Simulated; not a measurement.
# Se4Br4Hg4, a composed functional: a self-consistent calculation at fixed positions

Program: an electronic-structure code (development build), plane waves with its own PAW datasets. The cell is a known structure type with other elements put in, then strained and with its atoms displaced. It was generated, and needn't be a real material.

## Input

Lengths are in Å, energies in eV and positions fractional. Keys for the starting density, mixing and convergence are left out.

```yaml
crystal:
  lattice:
    - [8.593171, -0.183139, 0.011573]
    - [-0.21664, 9.627061, -0.047719]
    - [0.005575, -0.019432, 4.109839]
  atoms:
    - { symbol: Se, position: [0.833303, 0.101936, 0.258734] }
    - { symbol: Se, position: [0.18126, 0.936769, 0.771643] }
    - { symbol: Se, position: [0.323718, 0.387986, 0.287009] }
    - { symbol: Se, position: [0.692766, 0.585957, 0.718674] }
    - { symbol: Br, position: [0.541988, 0.841272, 0.255467] }
    - { symbol: Br, position: [0.498404, 0.136494, 0.871524] }
    - { symbol: Br, position: [0.004551, 0.65658, 0.254256] }
    - { symbol: Br, position: [0.007043, 0.33469, 0.737457] }
    - { symbol: Hg, position: [0.127609, 0.179277, 0.313908] }
    - { symbol: Hg, position: [0.872018, 0.840021, 0.777481] }
    - { symbol: Hg, position: [0.634209, 0.365026, 0.226108] }
    - { symbol: Hg, position: [0.355478, 0.647521, 0.758175] }
kpoints:
  mp_grid: { grid: [2, 2, 5], shift: [0.5, 0.5, 0.0] }
magnetization:
  spin_polarized: false
scf:
  occupations: { method: fermi_dirac }
  lower_state_search: "off"
hamiltonian:
  pseudopotentials: { kind: paw }
  xc: { exchange: { rpbe: 0.8, pbe: 0.2 }, correlation: lyp }
basis:
  ecutwfc: 420
```

## Result

- Free energy: -88286.8537 eV per cell, -7357.2378 eV per atom (its zero depends on the PAW datasets)
- Energy extrapolated to zero smearing: -88286.6225 eV per cell
- Valence electrons: 172
- k-points at the start of the run: 10
- Spin: not polarised

Electrons near each atom are the smooth valence density's integral over a sphere (radii in Å: Se 1.40, Br 1.40, Hg 1.40). The spheres may overlap, only waves up to 11 Å⁻¹ are summed, and the values aren't ionic charges.

| Atom | Electrons |
|---|---|
| Se 1 | 14.71 |
| Se 2 | 14.66 |
| Se 3 | 14.83 |
| Se 4 | 14.70 |
| Br 5 | 5.94 |
| Br 6 | 5.94 |
| Br 7 | 5.97 |
| Br 8 | 6.05 |
| Hg 9 | 18.60 |
| Hg 10 | 18.39 |
| Hg 11 | 18.43 |
| Hg 12 | 18.34 |

Long-wave Fourier components of the smooth valence density, as its integral over the cell times exp(-iG·r), in electrons:

| h k l | d, Å | Re | Im |
|---|---|---|---|
| 0 1 0 | 9.620 | -3.12 | -5.03 |
| 1 0 0 | 8.587 | 4.02 | 0.35 |
| 1 -1 0 | 6.550 | 39.5 | -0.31 |
| 1 1 0 | 6.271 | 28.6 | -3.28 |
| 0 2 0 | 4.810 | -8.97 | 0.10 |
| 2 0 0 | 4.293 | -21.5 | -0.01 |
| 1 -2 0 | 4.277 | -4.53 | 6.20 |
| 1 2 0 | 4.120 | -7.80 | -0.80 |
| 0 0 1 | 4.110 | -2.30 | -0.10 |
| 2 -1 0 | 3.986 | 30.7 | 2.47 |
| 2 1 0 | 3.858 | -21.4 | 0.09 |
| 0 1 -1 | 3.792 | 64.6 | 3.07 |
| 0 1 1 | 3.766 | -56.1 | 8.64 |
| 1 0 1 | 3.710 | -1.54 | 7.25 |

This state isn't known to be the ground state.
